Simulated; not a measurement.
# SiI, LDA: a self-consistent calculation at fixed positions

Program: an electronic-structure code (development build), plane waves with its own PAW datasets. The cell is a known structure type with other elements put in, at an estimated volume. It was generated, and needn't be a real material.

## Input

Lengths are in Å, energies in eV and positions fractional. Keys for the starting density, mixing and convergence are left out.

```yaml
crystal:
  lattice:
    - [0.0, 3.034616, 3.034616]
    - [3.034616, 0.0, 3.034616]
    - [3.034616, 3.034616, 0.0]
  atoms:
    - { symbol: Si, position: [0.0, 0.0, 0.0] }
    - { symbol: I, position: [0.25, 0.25, 0.25] }
kpoints:
  mp_grid: { grid: [5, 5, 5], shift: [0.0, 0.0, 0.0] }
magnetization:
  spin_polarized: false
scf:
  occupations: { method: fermi_dirac }
  lower_state_search: "off"
hamiltonian:
  pseudopotentials: { kind: paw }
  xc: lda
basis:
  ecutwfc: 420
```

## Result

- Free energy: -7961.8145 eV per cell, -3980.9072 eV per atom (its zero depends on the PAW datasets)
- Energy extrapolated to zero smearing: -7961.7883 eV per cell
- Valence electrons: 21
- k-points at the start of the run: 10
- Spin: not polarised

Electrons near each atom are the smooth valence density's integral over a sphere (radii in Å: Si 1.40, I 1.40). The spheres may overlap, only waves up to 11 Å⁻¹ are summed, and the values aren't ionic charges.

| Atom | Electrons |
|---|---|
| Si 1 | 3.22 |
| I 2 | 15.21 |

Long-wave Fourier components of the smooth valence density, as its integral over the cell times exp(-iG·r), in electrons:

| h k l | d, Å | Re | Im |
|---|---|---|---|
| 0 0 1 | 3.504 | 1.51 | -11.3 |
| 0 1 0 | 3.504 | 1.51 | -11.3 |
| 1 0 0 | 3.504 | 1.51 | -11.3 |
| 1 1 1 | 3.504 | 1.51 | 11.3 |
| 0 1 1 | 3.035 | -9.10 | 0.00 |
| 1 0 1 | 3.035 | -9.10 | 0.00 |
| 1 1 0 | 3.035 | -9.10 | 0.00 |
| 0 1 -1 | 2.146 | 7.32 | 0.00 |
| 1 0 -1 | 2.146 | 7.32 | 0.00 |
| 1 1 2 | 2.146 | 7.32 | 0.00 |
| 1 2 1 | 2.146 | 7.32 | 0.00 |
| 1 -1 0 | 2.146 | 7.32 | 0.00 |
| 2 1 1 | 2.146 | 7.32 | 0.00 |
| 0 1 2 | 1.830 | -0.06 | 5.72 |

This state isn't known to be the ground state.
